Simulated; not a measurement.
# O2F12Pb2, r2SCAN: a self-consistent calculation at fixed positions

Program: an electronic-structure code (development build), plane waves with its own PAW datasets. The cell is a known structure type with other elements put in, then strained and with its atoms displaced. It was generated, and needn't be a real material.

## Input

Lengths are in Å, energies in eV and positions fractional. Keys for the starting density, mixing and convergence are left out.

```yaml
crystal:
  lattice:
    - [5.001434, -0.005585, -0.006224]
    - [-0.005585, 4.947985, 0.00465]
    - [-0.010704, 0.007997, 8.529446]
  atoms:
    - { symbol: O, position: [0.993696, 0.002907, 0.005318] }
    - { symbol: O, position: [0.001501, 0.00079, 0.500601] }
    - { symbol: F, position: [0.191212, 0.186203, 0.252357] }
    - { symbol: F, position: [0.808121, 0.194855, 0.747556] }
    - { symbol: F, position: [0.781832, 0.804689, 0.246052] }
    - { symbol: F, position: [0.199807, 0.797696, 0.74539] }
    - { symbol: F, position: [0.81421, 0.801349, 0.751642] }
    - { symbol: F, position: [0.19538, 0.806192, 0.245914] }
    - { symbol: F, position: [0.200098, 0.203899, 0.756007] }
    - { symbol: F, position: [0.813328, 0.207285, 0.242486] }
    - { symbol: F, position: [0.999781, 0.498127, 0.49841] }
    - { symbol: F, position: [0.514293, 0.992666, 0.995313] }
    - { symbol: F, position: [0.49797, 0.513386, 0.99645] }
    - { symbol: F, position: [0.499268, 0.509408, 0.48991] }
    - { symbol: Pb, position: [0.507407, 0.487597, 0.245795] }
    - { symbol: Pb, position: [0.496903, 0.495047, 0.74335] }
kpoints:
  mp_grid: { grid: [4, 4, 2], shift: [0.5, 0.0, 0.5] }
magnetization:
  spin_polarized: false
scf:
  occupations: { method: fermi_dirac }
  lower_state_search: "off"
hamiltonian:
  pseudopotentials: { kind: paw }
  xc: r2scan
basis:
  ecutwfc: 500
```

## Result

- Free energy: -34659.4788 eV per cell, -2166.2174 eV per atom (its zero depends on the PAW datasets)
- Energy extrapolated to zero smearing: -34659.0828 eV per cell
- Valence electrons: 124
- k-points at the start of the run: 16
- Spin: not polarised

Electrons near each atom are the smooth valence density's integral over a sphere (radii in Å: O 0.95, F 0.96, Pb 1.40). The spheres may overlap, only waves up to 11 Å⁻¹ are summed, and the values aren't ionic charges.

| Atom | Electrons |
|---|---|
| O 1 | 4.97 |
| O 2 | 4.97 |
| F 3 | 6.55 |
| F 4 | 6.56 |
| F 5 | 6.60 |
| F 6 | 6.58 |
| F 7 | 6.54 |
| F 8 | 6.54 |
| F 9 | 6.60 |
| F 10 | 6.61 |
| F 11 | 6.44 |
| F 12 | 6.44 |
| F 13 | 6.72 |
| F 14 | 6.74 |
| Pb 15 | 11.99 |
| Pb 16 | 11.93 |

Long-wave Fourier components of the smooth valence density, as its integral over the cell times exp(-iG·r), in electrons:

| h k l | d, Å | Re | Im |
|---|---|---|---|
| 0 0 1 | 8.529 | 0.41 | -0.32 |
| 1 0 0 | 5.001 | -6.35 | 0.81 |
| 0 1 0 | 4.948 | -6.77 | -0.07 |
| 1 0 -1 | 4.319 | -13.3 | 0.64 |
| 1 0 1 | 4.310 | -10.9 | 1.43 |
| 0 1 1 | 4.283 | 12.3 | 0.00 |
| 0 1 -1 | 4.277 | 13.1 | 0.56 |
| 0 0 2 | 4.265 | -33.5 | -1.07 |
| 1 -1 0 | 3.521 | 30.8 | 1.52 |
| 1 1 0 | 3.514 | 30.7 | -1.12 |
| 1 -1 -1 | 3.259 | 0.60 | 1.76 |
| 1 -1 1 | 3.251 | -0.38 | 0.75 |
| 1 1 -1 | 3.249 | 2.18 | 0.81 |
| 1 0 -2 | 3.249 | -2.24 | 1.14 |

This state isn't known to be the ground state.
